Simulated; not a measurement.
# HRb2Cl6, a composed functional: a self-consistent calculation at fixed positions

Program: an electronic-structure code (development build), plane waves with its own PAW datasets. The cell is a known structure type with other elements put in, at an estimated volume. It was generated, and needn't be a real material.

## Input

Lengths are in Å, energies in eV and positions fractional. Keys for the starting density, mixing and convergence are left out.

```yaml
crystal:
  lattice:
    - [0.0, 4.868616, 4.868616]
    - [4.868616, 0.0, 4.868616]
    - [4.868616, 4.868616, 0.0]
  atoms:
    - { symbol: H, position: [0.0, 0.0, 0.0] }
    - { symbol: Rb, position: [0.25, 0.25, 0.25] }
    - { symbol: Rb, position: [0.75, 0.75, 0.75] }
    - { symbol: Cl, position: [0.237, 0.763, 0.763] }
    - { symbol: Cl, position: [0.763, 0.237, 0.763] }
    - { symbol: Cl, position: [0.763, 0.237, 0.237] }
    - { symbol: Cl, position: [0.237, 0.763, 0.237] }
    - { symbol: Cl, position: [0.763, 0.763, 0.237] }
    - { symbol: Cl, position: [0.237, 0.237, 0.763] }
kpoints:
  mp_grid: { grid: [3, 3, 3], shift: [0.0, 0.0, 0.0] }
magnetization:
  spin_polarized: false
scf:
  occupations: { method: fermi_dirac, width: 0.0106 }
  lower_state_search: "off"
hamiltonian:
  pseudopotentials: { kind: paw }
  xc: { exchange: r2scan, correlation: pbe }
basis:
  ecutwfc: 500
```

## Result

- Free energy: -13077.6918 eV per cell, -1453.0769 eV per atom (its zero depends on the PAW datasets)
- Energy extrapolated to zero smearing: -13077.6838 eV per cell
- Valence electrons: 61
- k-points at the start of the run: 4
- Spin: not polarised

Electrons near each atom are the smooth valence density's integral over a sphere (radii in Å: H 0.66, Rb 1.40, Cl 1.28). The spheres may overlap, only waves up to 11 Å⁻¹ are summed, and the values aren't ionic charges.

| Atom | Electrons |
|---|---|
| H 1 | 0.31 |
| Rb 2 | 7.47 |
| Rb 3 | 7.47 |
| Cl 4 | 6.03 |
| Cl 5 | 6.03 |
| Cl 6 | 6.03 |
| Cl 7 | 6.03 |
| Cl 8 | 6.03 |
| Cl 9 | 6.03 |

Long-wave Fourier components of the smooth valence density, as its integral over the cell times exp(-iG·r), in electrons:

| h k l | d, Å | Re | Im |
|---|---|---|---|
| 0 0 1 | 5.622 | 3.55 | 0.00 |
| 0 1 0 | 5.622 | 3.55 | 0.00 |
| 1 0 0 | 5.622 | 3.55 | 0.00 |
| 1 1 1 | 5.622 | 3.55 | 0.00 |
| 0 1 1 | 4.869 | -1.14 | 0.00 |
| 1 0 1 | 4.869 | -1.14 | 0.00 |
| 1 1 0 | 4.869 | -1.14 | 0.00 |
| 0 1 -1 | 3.443 | 2.19 | 0.00 |
| 1 0 -1 | 3.443 | 2.19 | 0.00 |
| 1 1 2 | 3.443 | 2.19 | 0.00 |
| 1 2 1 | 3.443 | 2.19 | 0.00 |
| 1 -1 0 | 3.443 | 2.19 | 0.00 |
| 2 1 1 | 3.443 | 2.19 | 0.00 |
| 0 1 2 | 2.936 | -0.14 | 0.00 |

This state isn't known to be the ground state.
